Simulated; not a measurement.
# AsCONH4, r2SCAN: a self-consistent calculation at fixed positions

Program: an electronic-structure code (development build), plane waves with its own PAW datasets. The system is an isolated atom, molecule or cluster in a periodic box.

## Input

Lengths are in Å, energies in eV and positions fractional. Keys for the starting density, mixing and convergence are left out.

```yaml
crystal:
  lattice:
    - [11.9221, 0.0, 0.0]
    - [0.0, 10.917556, 0.0]
    - [0.0, 0.0, 13.767331]
  atoms:
    - { symbol: As, position: [0.607357073, 0.494828092, 0.499936116], spin: 1.0 }
    - { symbol: C, position: [0.487304041, 0.430769243, 0.417923031], spin: 1.0 }
    - { symbol: O, position: [0.545321264, 0.427740033, 0.616916282], spin: 0.0 }
    - { symbol: "N", position: [0.450660394, 0.484416994, 0.644258518], spin: 0.0 }
    - { symbol: H, position: [0.516574956, 0.422181461, 0.34172101], spin: 0.0 }
    - { symbol: H, position: [0.413959525, 0.490957356, 0.41431584], spin: 0.0 }
    - { symbol: H, position: [0.392642927, 0.470158293, 0.592120647], spin: 0.0 }
    - { symbol: H, position: [0.469013699, 0.577818539, 0.65827899], spin: 0.0 }
kpoints:
  mp_grid: { grid: [1, 1, 1], shift: [0.0, 0.0, 0.0] }
magnetization:
  spin_polarized: true
scf:
  occupations: { method: fermi_dirac }
hamiltonian:
  pseudopotentials: { kind: paw }
  xc: r2scan
basis:
  ecutwfc: 500
```

## Result

- Free energy: -6128.1390 eV per cell, -766.0174 eV per atom (its zero depends on the PAW datasets)
- Energy extrapolated to zero smearing: -6128.1388 eV per cell
- Valence electrons: 34
- k-points at the start of the run: 1
- Spin: collinear
- Total spin moment of the cell: about 0.0 μB

Electrons near each atom are the smooth valence density's integral over a sphere (radii in Å: As 1.40, C 1.06, O 0.95, N 1.02, H 0.66). The spheres may overlap, only waves up to 11 Å⁻¹ are summed, and the values aren't ionic charges. The spin moments are the program's own, from other spheres that don't overlap.

| Atom | Electrons | Spin moment, μB |
|---|---|---|
| As 1 | 14.15 | -0.17 |
| C 2 | 4.04 | 0.15 |
| O 3 | 5.89 | 0.04 |
| N 4 | 5.63 | -0.01 |
| H 5 | 0.85 | -0.01 |
| H 6 | 0.85 | -0.01 |
| H 7 | 0.99 | 0.00 |
| H 8 | 0.90 | 0.00 |

Long-wave Fourier components of the smooth valence density, as its integral over the cell times exp(-iG·r), in electrons:

| h k l | d, Å | Re | Im |
|---|---|---|---|
| 0 0 1 | 13.767 | -28.1 | 6.04 |
| 1 0 0 | 11.922 | -29.0 | 7.77 |
| 0 1 0 | 10.918 | -31.6 | -5.57 |
| 1 0 1 | 9.012 | 23.8 | -13.5 |
| 1 0 -1 | 9.012 | 23.4 | -2.50 |
| 0 1 1 | 8.554 | 27.0 | -1.35 |
| 0 1 -1 | 8.554 | 25.4 | 9.93 |
| 1 1 0 | 8.052 | 27.5 | -2.25 |
| 1 -1 0 | 8.052 | 26.1 | -12.5 |
| 1 1 1 | 6.950 | -23.4 | 9.28 |
| 1 1 -1 | 6.950 | -21.5 | -1.87 |
| 1 -1 1 | 6.950 | -20.9 | 16.3 |
| 1 -1 -1 | 6.950 | -21.7 | 6.88 |
| 0 0 2 | 6.884 | 14.9 | -6.98 |

This state isn't known to be the ground state.
